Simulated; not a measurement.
# Co2Si2Gd2, r2SCAN: a self-consistent calculation at fixed positions

Program: an electronic-structure code (development build), plane waves with its own PAW datasets. The cell is a known structure type with other elements put in, then strained and with its atoms displaced. It was generated, and needn't be a real material.

## Input

Lengths are in Å, energies in eV and positions fractional. Keys for the starting density, mixing and convergence are left out.

```yaml
crystal:
  lattice:
    - [4.182306, 0.006689, 0.003767]
    - [0.006689, 4.173126, 0.011563]
    - [0.005945, 0.018249, 6.571542]
  atoms:
    - { symbol: Co, position: [0.76958, 0.278622, 0.992628] }
    - { symbol: Co, position: [0.279702, 0.739711, 0.006205] }
    - { symbol: Si, position: [0.235023, 0.248942, 0.148665] }
    - { symbol: Si, position: [0.728984, 0.734655, 0.818199] }
    - { symbol: Gd, position: [0.239075, 0.272174, 0.678432] }
    - { symbol: Gd, position: [0.749133, 0.773477, 0.327463] }
kpoints:
  mp_grid: { grid: [4, 4, 3], shift: [0.0, 0.5, 0.5] }
magnetization:
  spin_polarized: false
scf:
  occupations: { method: fermi_dirac }
  lower_state_search: standard
hamiltonian:
  pseudopotentials: { kind: paw }
  xc: r2scan
basis:
  ecutwfc: 500
```

## Result

- Free energy: -30220.7014 eV per cell, -5036.7836 eV per atom (its zero depends on the PAW datasets)
- Energy extrapolated to zero smearing: -30220.5141 eV per cell
- Valence electrons: 78
- k-points at the start of the run: 24
- Spin: not polarised

Electrons near each atom are the smooth valence density's integral over a sphere (radii in Å: Co 1.39, Si 1.40, Gd 1.40). The spheres may overlap, only waves up to 11 Å⁻¹ are summed, and the values aren't ionic charges.

| Atom | Electrons |
|---|---|
| Co 1 | 17.04 |
| Co 2 | 17.03 |
| Si 3 | 3.71 |
| Si 4 | 3.63 |
| Gd 5 | 15.88 |
| Gd 6 | 15.84 |

Long-wave Fourier components of the smooth valence density, as its integral over the cell times exp(-iG·r), in electrons:

| h k l | d, Å | Re | Im |
|---|---|---|---|
| 0 0 1 | 6.572 | 20.8 | 0.72 |
| 1 0 0 | 4.182 | -0.16 | 0.16 |
| 0 1 0 | 4.173 | -3.64 | 0.18 |
| 0 1 1 | 3.532 | 15.9 | -3.81 |
| 1 0 1 | 3.531 | 16.1 | 0.06 |
| 1 0 -1 | 3.526 | -18.5 | -1.23 |
| 0 1 -1 | 3.514 | -22.9 | 2.79 |
| 0 0 2 | 3.286 | 11.3 | 0.37 |
| 1 1 0 | 2.959 | 1.74 | -3.51 |
| 1 -1 0 | 2.949 | -2.20 | 6.29 |
| 1 1 1 | 2.703 | 31.9 | -6.34 |
| 1 -1 -1 | 2.693 | -30.9 | 0.81 |
| 1 1 -1 | 2.693 | 30.2 | -5.89 |
| 1 -1 1 | 2.688 | -31.5 | 0.90 |

This state isn't known to be the ground state.
